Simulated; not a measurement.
# Cr2O4H2, r2SCAN +U with spin-orbit coupling: a self-consistent calculation at fixed positions

Program: an electronic-structure code (development build), plane waves with its own PAW datasets. The cell matches entry 9012128 of the Crystallography Open Database, at 0.983 times its volume per atom.

## Input

Lengths are in Å, energies in eV and positions fractional. Keys for the starting density, mixing and convergence are left out.

```yaml
crystal:
  lattice:
    - [4.845061, 0.0, 0.0]
    - [0.0, 4.307163, 0.0]
    - [0.0, 0.0, 2.946012]
  atoms:
    - { symbol: Cr, position: [0.0, 0.2384, 0.0], spin: 3, spin_axis: [1.0, 0.0, 0.0] }
    - { symbol: Cr, position: [0.5, 0.7616, 0.5], spin: 3, spin_axis: [1.0, 0.0, 0.0] }
    - { symbol: O, position: [0.3205, 0.4816, 0.0] }
    - { symbol: O, position: [0.8205, 0.5184, 0.5] }
    - { symbol: O, position: [0.6207, 0.9925, 0.0] }
    - { symbol: O, position: [0.1207, 0.0075, 0.5] }
    - { symbol: H, position: [0.5093, 0.2044, 0.0] }
    - { symbol: H, position: [0.0093, 0.7956, 0.5] }
kpoints:
  mp_grid: { grid: [4, 4, 6], shift: [0.0, 0.5, 0.5] }
magnetization:
  noncollinear: true
  spin_orbit: true
scf:
  occupations: { method: cold, width: 0.0346 }
hamiltonian:
  pseudopotentials: { kind: paw_fr }
  xc: r2scan
  hubbard:
    projectors: all-electron-ortho-atomic
    sites: [{ species: Cr, l: d, u_eff: 3.51 }]
basis:
  ecutwfc: 500
```

## Result

- Free energy: -9069.7897 eV per cell, -1133.7237 eV per atom (its zero depends on the PAW datasets)
- Energy extrapolated to zero smearing: -9069.7897 eV per cell
- Valence electrons: 54
- k-points at the start of the run: 24
- Spin: spinor wavefunctions
- Total spin moment of the cell: about (6.0, 0.0, 0.0) μB

Electrons near each atom are the smooth valence density's integral over a sphere (radii in Å: Cr 1.40, O 0.95, H 0.66). The spheres may overlap, only waves up to 11 Å⁻¹ are summed, and the values aren't ionic charges. The spin moments are the program's own, under a smooth weight round each atom that overlaps its neighbours', so an atom can show some of a neighbour's spin and they needn't add up to the total.

| Atom | Electrons | Spin moment (x, y, z), μB |
|---|---|---|
| Cr 1 | 14.22 | 2.67, 0.00, 0.00 |
| Cr 2 | 14.22 | 2.67, 0.00, 0.00 |
| O 3 | 5.80 | 0.34, 0.00, 0.00 |
| O 4 | 5.80 | 0.34, 0.00, 0.00 |
| O 5 | 6.01 | 0.45, 0.00, 0.00 |
| O 6 | 6.01 | 0.45, 0.00, 0.00 |
| H 7 | 0.89 | 0.12, 0.00, 0.00 |
| H 8 | 0.89 | 0.12, 0.00, 0.00 |

Eigenvalues of the Hubbard occupation matrices (spin and orbital together):

- Cr 1 3d: 0.06 0.07 0.07 0.22 0.22 0.30 0.31 0.98 0.98 0.99
- Cr 2 3d: 0.06 0.07 0.07 0.22 0.22 0.30 0.31 0.98 0.98 0.99

Long-wave Fourier components of the smooth valence density, as the integral over the cell of the density times exp(-iG·r), in electrons:

| h k l | d, Å | Re | Im |
|---|---|---|---|
| 0 1 0 | 4.307 | 1.88 | 0.00 |
| 1 1 0 | 3.219 | -1.23 | -18.0 |
| 1 -1 0 | 3.219 | 1.23 | 18.0 |
| 1 0 1 | 2.517 | 6.34 | -1.69 |
| 1 0 -1 | 2.517 | 6.34 | -1.69 |
| 0 1 1 | 2.432 | 0.00 | -17.2 |
| 0 1 -1 | 2.432 | 0.00 | -17.2 |
| 2 0 0 | 2.422 | 12.2 | -1.82 |
| 1 1 1 | 2.173 | -1.25 | 10.8 |
| 1 1 -1 | 2.173 | -1.25 | 10.8 |
| 1 -1 1 | 2.173 | -1.25 | 10.8 |
| 1 -1 -1 | 2.173 | -1.25 | 10.8 |
| 0 2 0 | 2.154 | -1.40 | 0.00 |
| 2 1 0 | 2.111 | 5.76 | -11.7 |

This state isn't known to be the ground state.
